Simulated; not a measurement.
# Se4Tl2Fe4, r2SCAN +U: a self-consistent calculation at fixed positions

Program: an electronic-structure code (development build), plane waves with its own PAW datasets. The cell is a known structure type with other elements put in, at an estimated volume. It was generated, and needn't be a real material.

## Input

Lengths are in Å, energies in eV and positions fractional. Keys for the starting density, mixing and convergence are left out.

```yaml
crystal:
  lattice:
    - [0.0, 3.872907, 0.0]
    - [3.872907, 0.0, 0.0]
    - [3.872906, 3.872906, -13.36093]
  atoms:
    - { symbol: Se, position: [0.36, 0.36, 0.14] }
    - { symbol: Se, position: [0.36, 0.36, 0.64] }
    - { symbol: Se, position: [0.64, 0.64, 0.36] }
    - { symbol: Se, position: [0.64, 0.64, 0.86] }
    - { symbol: Tl, position: [0.0, 0.0, 0.0] }
    - { symbol: Tl, position: [0.0, 0.0, 0.5] }
    - { symbol: Fe, position: [0.75, 0.25, 0.25], spin: -4.0 }
    - { symbol: Fe, position: [0.75, 0.25, 0.75], spin: 4.0 }
    - { symbol: Fe, position: [0.25, 0.75, 0.25], spin: 4.0 }
    - { symbol: Fe, position: [0.25, 0.75, 0.75], spin: -4.0 }
kpoints:
  mp_grid: { grid: [5, 5, 2], shift: [0.0, 0.0, 0.5] }
magnetization:
  spin_polarized: true
scf:
  occupations: { method: fermi_dirac, width: 0.0428 }
hamiltonian:
  pseudopotentials: { kind: paw }
  xc: r2scan
  hubbard:
    projectors: all-electron-ortho-atomic
    sites:
      - { species: Fe, l: d, u_eff: 5.16 }
      - { species: Se, l: p, u_eff: 0.0 }
    v: [{ species: [Fe, Se], l: [d, p], v: 1.33, r_cut: 2.917 }]
basis:
  ecutwfc: 500
```

## Result

- Free energy: -62769.8111 eV per cell, -6276.9811 eV per atom (its zero depends on the PAW datasets)
- Energy extrapolated to zero smearing: -62769.8111 eV per cell
- Valence electrons: 154
- k-points at the start of the run: 25 (the crystal's symmetry wasn't imposed)
- Spin: collinear
- Total spin moment of the cell: about 0.0 μB

Electrons near each atom are the smooth valence density's integral over a sphere (radii in Å: Se 1.40, Tl 1.40, Fe 1.40). The spheres may overlap, only waves up to 11 Å⁻¹ are summed, and the values aren't ionic charges. The spin moments are the program's own, from other spheres that don't overlap.

| Atom | Electrons | Spin moment, μB |
|---|---|---|
| Se 1 | 15.35 | -0.06 |
| Se 2 | 15.35 | 0.06 |
| Se 3 | 15.35 | -0.06 |
| Se 4 | 15.35 | 0.06 |
| Tl 5 | 11.20 | 0.00 |
| Tl 6 | 11.20 | 0.00 |
| Fe 7 | 15.54 | -3.35 |
| Fe 8 | 15.54 | 3.35 |
| Fe 9 | 15.79 | 2.55 |
| Fe 10 | 15.79 | -2.55 |

Long-wave Fourier components of the smooth valence density, as its integral over the cell times exp(-iG·r), in electrons:

| h k l | d, Å | Re | Im |
|---|---|---|---|
| 0 0 2 | 6.681 | -47.7 | 0.00 |
| 0 1 0 | 3.720 | -14.7 | 0.29 |
| 1 0 0 | 3.720 | -14.7 | -0.29 |
| 0 1 2 | 3.720 | -14.7 | -0.29 |
| 1 0 2 | 3.720 | -14.7 | 0.29 |
| 0 0 4 | 3.340 | 20.2 | 0.00 |
| 0 1 -2 | 2.922 | 51.2 | -0.34 |
| 1 0 -2 | 2.922 | 51.2 | 0.34 |
| 0 1 4 | 2.922 | 51.2 | 0.34 |
| 1 0 4 | 2.922 | 51.2 | -0.34 |
| 1 -1 0 | 2.739 | 10.1 | 0.00 |
| 1 1 2 | 2.739 | 10.1 | 0.00 |
| 1 1 0 | 2.534 | 45.4 | 0.00 |
| 1 -1 2 | 2.534 | 45.4 | 0.00 |

This state isn't known to be the ground state.
